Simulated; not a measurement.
# BaP2Zn2, PBE with spin-orbit coupling: a self-consistent calculation at fixed positions

Program: an electronic-structure code (development build), plane waves with its own PAW datasets. The cell matches entry 7221353 of the Crystallography Open Database, at 1.043 times its volume per atom.

## Input

Lengths are in Å, energies in eV and positions fractional. Keys for the starting density, mixing and convergence are left out.

```yaml
crystal:
  lattice:
    - [0.0, 4.076086, 0.0]
    - [4.076086, 0.0, 0.0]
    - [2.038043, 2.038043, -6.707946]
  atoms:
    - { symbol: Ba, position: [0.0, 0.0, 0.0] }
    - { symbol: P, position: [0.3607, 0.3607, 0.2786] }
    - { symbol: P, position: [0.6393, 0.6393, 0.7214] }
    - { symbol: Zn, position: [0.75, 0.25, 0.5] }
    - { symbol: Zn, position: [0.25, 0.75, 0.5] }
kpoints:
  mp_grid: { grid: [5, 5, 3], shift: [0.5, 0.5, 0.5] }
magnetization:
  noncollinear: true
  spin_orbit: true
scf:
  occupations: { method: fermi_dirac, width: 0.1315 }
hamiltonian:
  pseudopotentials: { kind: paw_fr }
  xc: pbe
basis:
  ecutwfc: 420
```

## Result

- Free energy: -14107.2890 eV per cell, -2821.4578 eV per atom (its zero depends on the PAW datasets)
- Energy extrapolated to zero smearing: -14107.2859 eV per cell
- Valence electrons: 44
- k-points at the start of the run: 24
- Spin: spinor wavefunctions, with every site's spin moment under 0.01 μB

Electrons near each atom are the smooth valence density's integral over a sphere (radii in Å: Ba 1.40, P 1.39, Zn 1.40). The spheres may overlap, only waves up to 11 Å⁻¹ are summed, and the values aren't ionic charges.

| Atom | Electrons |
|---|---|
| Ba 1 | 7.31 |
| P 2 | 4.51 |
| P 3 | 4.51 |
| Zn 4 | 11.28 |
| Zn 5 | 11.28 |

Long-wave Fourier components of the smooth valence density, as its integral over the cell times exp(-iG·r), in electrons:

| h k l | d, Å | Re | Im |
|---|---|---|---|
| 0 0 1 | 6.708 | -15.8 | 0.00 |
| 0 1 0 | 3.900 | 1.33 | 0.00 |
| 0 1 1 | 3.900 | 1.33 | 0.00 |
| 1 0 0 | 3.900 | 1.33 | 0.00 |
| 1 0 1 | 3.900 | 1.33 | 0.00 |
| 0 0 2 | 3.354 | 17.6 | 0.00 |
| 0 1 2 | 3.013 | 6.60 | 0.00 |
| 0 1 -1 | 3.013 | 6.60 | 0.00 |
| 1 0 2 | 3.013 | 6.60 | 0.00 |
| 1 0 -1 | 3.013 | 6.60 | 0.00 |
| 1 1 1 | 2.882 | -10.0 | 0.00 |
| 1 -1 0 | 2.882 | -10.0 | 0.00 |
| 1 1 0 | 2.648 | 17.9 | 0.00 |
| 1 1 2 | 2.648 | 17.9 | 0.00 |

This state isn't known to be the ground state.
